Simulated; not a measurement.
# F2Se2Ho2, ωPBEh: a self-consistent calculation at fixed positions

Program: an electronic-structure code (development build), plane waves with its own PAW datasets. The cell is a known structure type with other elements put in, at an estimated volume. It was generated, and needn't be a real material.

## Input

Lengths are in Å, energies in eV and positions fractional. Keys for the starting density, mixing and convergence are left out.

```yaml
crystal:
  lattice:
    - [3.921723, 0.0, 0.0]
    - [0.0, 3.921723, 0.0]
    - [0.0, 0.0, 7.103436]
  atoms:
    - { symbol: F, position: [0.75, 0.25, 0.0] }
    - { symbol: F, position: [0.25, 0.75, 0.0] }
    - { symbol: Se, position: [0.25, 0.25, 0.6448] }
    - { symbol: Se, position: [0.75, 0.75, 0.3552] }
    - { symbol: Ho, position: [0.25, 0.25, 0.22861] }
    - { symbol: Ho, position: [0.75, 0.75, 0.77139] }
kpoints:
  mp_grid: { grid: [3, 3, 2], shift: [0, 0, 0] }
magnetization:
  spin_polarized: false
scf:
  occupations: { method: fermi_dirac }
hamiltonian:
  pseudopotentials: { kind: paw }
  xc: wpbeh
basis:
  ecutwfc: 420
```

## Result

The hybrid ran on the mesh above. Its free energy and density were then corrected to a 5×5×3 mesh, by adding the change that a PBE run showed between the two meshes.

- Free energy: -35183.4909 eV per cell, -5863.9151 eV per atom (its zero depends on the PAW datasets)
- Valence electrons: 88
- Spin: not polarised

Electrons near each atom are the smooth valence density's integral over a sphere (radii in Å: F 0.96, Se 1.40, Ho 1.40). The spheres may overlap, only waves up to 11 Å⁻¹ are summed, and the values aren't ionic charges.

| Atom | Electrons |
|---|---|
| F 1 | 6.74 |
| F 2 | 6.74 |
| Se 3 | 15.19 |
| Se 4 | 15.19 |
| Ho 5 | 18.60 |
| Ho 6 | 18.60 |

Long-wave Fourier components of the smooth valence density, as the integral over the cell of the density times exp(-iG·r), in electrons:

| h k l | d, Å | Re | Im |
|---|---|---|---|
| 0 0 1 | 7.103 | 0.22 | 0.00 |
| 0 0 2 | 3.552 | -22.8 | 0.00 |
| 0 1 1 | 3.433 | -10.1 | 0.00 |
| 0 1 -1 | 3.433 | 10.1 | 0.00 |
| 1 0 1 | 3.433 | -10.1 | 0.00 |
| 1 0 -1 | 3.433 | 10.1 | 0.00 |
| 1 1 0 | 2.773 | -35.5 | 0.00 |
| 1 -1 0 | 2.773 | 35.5 | 0.00 |
| 0 1 2 | 2.633 | -25.7 | 0.00 |
| 0 1 -2 | 2.633 | 25.7 | 0.00 |
| 1 0 2 | 2.633 | -25.7 | 0.00 |
| 1 0 -2 | 2.633 | 25.7 | 0.00 |
| 1 1 1 | 2.583 | 18.9 | 0.04 |
| 1 1 -1 | 2.583 | 18.9 | -0.04 |

This state isn't known to be the ground state. Spin polarisation was switched off, and a magnetic state may lie much lower.
